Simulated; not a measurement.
# Ag2F6Rb2, a composed functional: a self-consistent calculation at fixed positions

Program: an electronic-structure code (development build), plane waves with its own PAW datasets. The cell is disordered. It was generated, and needn't be a real material.

## Input

Lengths are in Å, energies in eV and positions fractional. Keys for the starting density, mixing and convergence are left out.

```yaml
crystal:
  lattice:
    - [5.449492, -0.250094, -0.205751]
    - [-0.027741, 6.494447, 0.593333]
    - [0.666119, 0.928092, 5.516758]
  atoms:
    - { symbol: Ag, position: [0.447689, 0.454921, 0.926056] }
    - { symbol: Ag, position: [0.952919, 0.411307, 0.857947] }
    - { symbol: F, position: [0.667483, 0.201417, 0.172174] }
    - { symbol: F, position: [0.958075, 0.464334, 0.434596] }
    - { symbol: Rb, position: [0.320855, 0.877073, 0.454383] }
    - { symbol: Rb, position: [0.802896, 0.892473, 0.928999] }
    - { symbol: F, position: [0.673817, 0.575408, 0.458945] }
    - { symbol: F, position: [0.294304, 0.815954, 0.976646] }
    - { symbol: F, position: [0.602927, 0.324534, 0.409553] }
    - { symbol: F, position: [0.924709, 0.232009, 0.332684] }
kpoints:
  mp_grid: { grid: [4, 3, 4], shift: [0.5, 0.5, 0.0] }
magnetization:
  spin_polarized: false
scf:
  occupations: { method: fermi_dirac }
  lower_state_search: "off"
hamiltonian:
  pseudopotentials: { kind: paw }
  xc:
    exchange: { pbe: { weight: 1.0, kappa: 1.193, mu: 0.2642 } }
    correlation: pbe
basis:
  ecutwfc: 420
```

## Result

- Free energy: -26735.0158 eV per cell, -2673.5016 eV per atom (its zero depends on the PAW datasets)
- Energy extrapolated to zero smearing: -26734.8942 eV per cell
- Valence electrons: 98
- k-points at the start of the run: 24
- Spin: not polarised

Electrons near each atom are the smooth valence density's integral over a sphere (radii in Å: Ag 1.40, F 0.96, Rb 1.40). The spheres may overlap, only waves up to 11 Å⁻¹ are summed, and the values aren't ionic charges.

| Atom | Electrons |
|---|---|
| Ag 1 | 17.83 |
| Ag 2 | 17.87 |
| F 3 | 6.66 |
| F 4 | 6.59 |
| Rb 5 | 7.47 |
| Rb 6 | 7.47 |
| F 7 | 6.61 |
| F 8 | 6.66 |
| F 9 | 6.58 |
| F 10 | 6.60 |

Long-wave Fourier components of the smooth valence density, as the integral over the cell of the density times exp(-iG·r), in electrons:

| h k l | d, Å | Re | Im |
|---|---|---|---|
| 0 1 0 | 6.293 | -30.1 | -15.4 |
| 1 0 0 | 5.429 | -1.79 | 13.2 |
| 0 0 1 | 5.429 | 13.2 | 2.92 |
| 0 1 1 | 4.762 | -11.7 | -13.3 |
| 1 -1 0 | 4.271 | -16.8 | -0.52 |
| 1 0 1 | 4.024 | 2.88 | -1.64 |
| 1 1 0 | 3.967 | 14.7 | -13.5 |
| 1 0 -1 | 3.677 | -11.0 | -11.3 |
| 0 1 -1 | 3.669 | 2.13 | 11.6 |
| 1 1 1 | 3.621 | 6.69 | 6.63 |
| 1 -1 -1 | 3.540 | 11.2 | 4.63 |
| 1 -1 1 | 3.199 | 0.90 | 16.4 |
| 0 2 0 | 3.146 | 9.01 | 29.5 |
| 0 2 1 | 3.089 | -9.15 | 31.6 |

This state isn't known to be the ground state.
